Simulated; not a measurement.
# H2S, r2SCAN: a self-consistent calculation at fixed positions

Program: an electronic-structure code (development build), plane waves with its own PAW datasets. The cell is a known structure type with other elements put in, at an estimated volume, with no exact symmetry. It was generated, and needn't be a real material.

## Input

Lengths are in Å, energies in eV and positions fractional. Keys for the starting density, mixing and convergence are left out.

```yaml
crystal:
  lattice:
    - [0.06701999, 2.83616206, 2.82958341]
    - [2.79932001, 0.06387041, 2.832734]
    - [2.81997681, 2.85996845, 0.04321361]
  atoms:
    - { symbol: H, position: [0.221139, 0.187725, 0.298065] }
    - { symbol: H, position: [0.704094, 0.772848, 0.798914] }
    - { symbol: S, position: [0.992511, 0.019162, 0.005811] }
kpoints:
  mp_grid: { grid: [6, 6, 6], shift: [0.0, 0.0, 0.5] }
magnetization:
  spin_polarized: false
scf:
  occupations: { method: gaussian, width: 0.0155 }
  lower_state_search: "off"
hamiltonian:
  pseudopotentials: { kind: paw }
  xc: r2scan
basis:
  ecutwfc: 500
```

## Result

- Free energy: -933.4689 eV per cell, -311.1563 eV per atom (its zero depends on the PAW datasets)
- Energy extrapolated to zero smearing: -933.4688 eV per cell
- Valence electrons: 8
- k-points at the start of the run: 108
- Spin: not polarised

Electrons near each atom are the smooth valence density's integral over a sphere (radii in Å: H 0.66, S 1.32). The spheres may overlap, only waves up to 11 Å⁻¹ are summed, and the values aren't ionic charges.

| Atom | Electrons |
|---|---|
| H 1 | 0.38 |
| H 2 | 0.38 |
| S 3 | 4.86 |

Long-wave Fourier components of the smooth valence density, as the integral over the cell of the density times exp(-iG·r), in electrons:

| h k l | d, Å | Re | Im |
|---|---|---|---|
| 1 1 1 | 3.301 | 2.67 | -0.35 |
| 0 0 1 | 3.234 | 2.83 | -0.09 |
| 0 1 0 | 3.202 | 3.02 | -0.30 |
| 1 0 0 | 3.197 | 2.72 | 0.10 |
| 1 0 1 | 2.815 | 1.28 | 0.09 |
| 1 1 0 | 2.809 | 1.33 | -0.56 |
| 0 1 1 | 2.775 | 1.25 | -0.17 |
| 1 1 2 | 2.008 | 1.29 | -0.26 |
| 2 1 1 | 2.002 | 1.26 | 0.16 |
| 1 2 1 | 1.990 | 1.16 | -0.03 |
| 0 1 -1 | 1.975 | 1.15 | 0.21 |
| 1 0 -1 | 1.958 | 1.10 | 0.38 |
| 1 -1 0 | 1.946 | 1.12 | 0.16 |
| 2 1 2 | 1.719 | 0.35 | 0.01 |

This state isn't known to be the ground state.
